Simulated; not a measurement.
# Nb7O24K8, r2SCAN: a self-consistent calculation at fixed positions

Program: an electronic-structure code (development build), plane waves with its own PAW datasets. The cell is a crystal's, with a point defect. It was generated, and needn't be a real material.

## Input

Lengths are in Å, energies in eV and positions fractional. Keys for the starting density, mixing and convergence are left out.

```yaml
crystal:
  lattice:
    - [8.11007021, 0.0, 0.0]
    - [0.0, 8.11007021, 0.0]
    - [0.0, 0.0, 8.11007021]
  atoms:
    - { symbol: Nb, position: [0.0, 0.0, 0.5] }
    - { symbol: Nb, position: [0.0, 0.5, 0.0] }
    - { symbol: Nb, position: [0.0, 0.5, 0.5] }
    - { symbol: Nb, position: [0.5, 0.0, 0.0] }
    - { symbol: Nb, position: [0.5, 0.0, 0.5] }
    - { symbol: Nb, position: [0.5, 0.5, 0.0] }
    - { symbol: Nb, position: [0.5, 0.5, 0.5] }
    - { symbol: O, position: [0.25, 0.0, 0.0], spin: 0.6667 }
    - { symbol: O, position: [0.25, 0.0, 0.5] }
    - { symbol: O, position: [0.25, 0.5, 0.0] }
    - { symbol: O, position: [0.25, 0.5, 0.5] }
    - { symbol: O, position: [0.75, 0.0, 0.0], spin: 0.6667 }
    - { symbol: O, position: [0.75, 0.0, 0.5] }
    - { symbol: O, position: [0.75, 0.5, 0.0] }
    - { symbol: O, position: [0.75, 0.5, 0.5] }
    - { symbol: O, position: [0.0, 0.25, 0.0], spin: 0.6667 }
    - { symbol: O, position: [0.0, 0.25, 0.5] }
    - { symbol: O, position: [0.0, 0.75, 0.0], spin: 0.6667 }
    - { symbol: O, position: [0.0, 0.75, 0.5] }
    - { symbol: O, position: [0.5, 0.25, 0.0] }
    - { symbol: O, position: [0.5, 0.25, 0.5] }
    - { symbol: O, position: [0.5, 0.75, 0.0] }
    - { symbol: O, position: [0.5, 0.75, 0.5] }
    - { symbol: O, position: [0.0, 0.0, 0.25], spin: 0.6667 }
    - { symbol: O, position: [0.0, 0.0, 0.75], spin: 0.6667 }
    - { symbol: O, position: [0.0, 0.5, 0.25] }
    - { symbol: O, position: [0.0, 0.5, 0.75] }
    - { symbol: O, position: [0.5, 0.0, 0.25] }
    - { symbol: O, position: [0.5, 0.0, 0.75] }
    - { symbol: O, position: [0.5, 0.5, 0.25] }
    - { symbol: O, position: [0.5, 0.5, 0.75] }
    - { symbol: K, position: [0.25, 0.25, 0.25] }
    - { symbol: K, position: [0.25, 0.25, 0.75] }
    - { symbol: K, position: [0.25, 0.75, 0.25] }
    - { symbol: K, position: [0.25, 0.75, 0.75] }
    - { symbol: K, position: [0.75, 0.25, 0.25] }
    - { symbol: K, position: [0.75, 0.25, 0.75] }
    - { symbol: K, position: [0.75, 0.75, 0.25] }
    - { symbol: K, position: [0.75, 0.75, 0.75] }
kpoints:
  mp_grid: { grid: [3, 3, 3], shift: [0.5, 0.5, 0.5] }
magnetization:
  spin_polarized: true
scf:
  occupations: { method: fermi_dirac }
hamiltonian:
  pseudopotentials: { kind: paw }
  xc: r2scan
basis:
  ecutwfc: 500
total_charge: -1
```

## Result

- Free energy: -57952.9003 eV per cell, -1485.9718 eV per atom (its zero depends on the PAW datasets)
- Energy extrapolated to zero smearing: -57952.7674 eV per cell
- Valence electrons: 308
- k-points at the start of the run: 4
- Spin: collinear

Electrons near each atom are the smooth valence density's integral over a sphere (radii in Å: Nb 1.40, O 0.95, K 1.40). The spheres may overlap, only waves up to 11 Å⁻¹ are summed, and the values aren't ionic charges. The spin moments are the program's own, from other spheres that don't overlap.

| Atom | Electrons | Spin moment, μB |
|---|---|---|
| Nb 1 | 11.71 | -0.06 |
| Nb 2 | 11.71 | -0.06 |
| Nb 3 | 11.67 | -0.01 |
| Nb 4 | 11.71 | -0.06 |
| Nb 5 | 11.67 | -0.01 |
| Nb 6 | 11.67 | -0.01 |
| Nb 7 | 11.66 | 0.00 |
| O 8 | 5.48 | 0.61 |
| O 9 | 5.75 | 0.04 |
| O 10 | 5.75 | 0.04 |
| O 11 | 5.76 | 0.00 |
| O 12 | 5.48 | 0.61 |
| O 13 | 5.75 | 0.04 |
| O 14 | 5.75 | 0.04 |
| O 15 | 5.76 | 0.00 |
| O 16 | 5.48 | 0.61 |
| O 17 | 5.75 | 0.04 |
| O 18 | 5.48 | 0.61 |
| O 19 | 5.75 | 0.04 |
| O 20 | 5.75 | 0.04 |
| O 21 | 5.76 | 0.00 |
| O 22 | 5.75 | 0.04 |
| O 23 | 5.76 | 0.00 |
| O 24 | 5.48 | 0.61 |
| O 25 | 5.48 | 0.61 |
| O 26 | 5.75 | 0.04 |
| O 27 | 5.75 | 0.04 |
| O 28 | 5.75 | 0.04 |
| O 29 | 5.75 | 0.04 |
| O 30 | 5.76 | 0.00 |
| O 31 | 5.76 | 0.00 |
| K 32 | 7.91 | 0.00 |
| K 33 | 7.91 | 0.00 |
| K 34 | 7.91 | 0.00 |
| K 35 | 7.91 | 0.00 |
| K 36 | 7.91 | 0.00 |
| K 37 | 7.91 | 0.00 |
| K 38 | 7.91 | 0.00 |
| K 39 | 7.91 | 0.00 |

Long-wave Fourier components of the smooth valence density, as its integral over the cell times exp(-iG·r), in electrons:

| h k l | d, Å | Re | Im |
|---|---|---|---|
| 0 0 1 | 8.110 | -11.4 | 0.00 |
| 0 1 0 | 8.110 | -11.4 | 0.00 |
| 1 0 0 | 8.110 | -11.4 | 0.00 |
| 0 1 1 | 5.735 | -10.3 | 0.00 |
| 0 1 -1 | 5.735 | -10.3 | 0.00 |
| 1 0 1 | 5.735 | -10.3 | 0.00 |
| 1 0 -1 | 5.735 | -10.3 | 0.00 |
| 1 1 0 | 5.735 | -10.3 | 0.00 |
| 1 -1 0 | 5.735 | -10.3 | 0.00 |
| 1 1 1 | 4.682 | -9.31 | 0.00 |
| 1 1 -1 | 4.682 | -9.31 | 0.00 |
| 1 -1 1 | 4.682 | -9.31 | 0.00 |
| 1 -1 -1 | 4.682 | -9.31 | 0.00 |
| 0 0 2 | 4.055 | 50.6 | 0.00 |

This state isn't known to be the ground state.
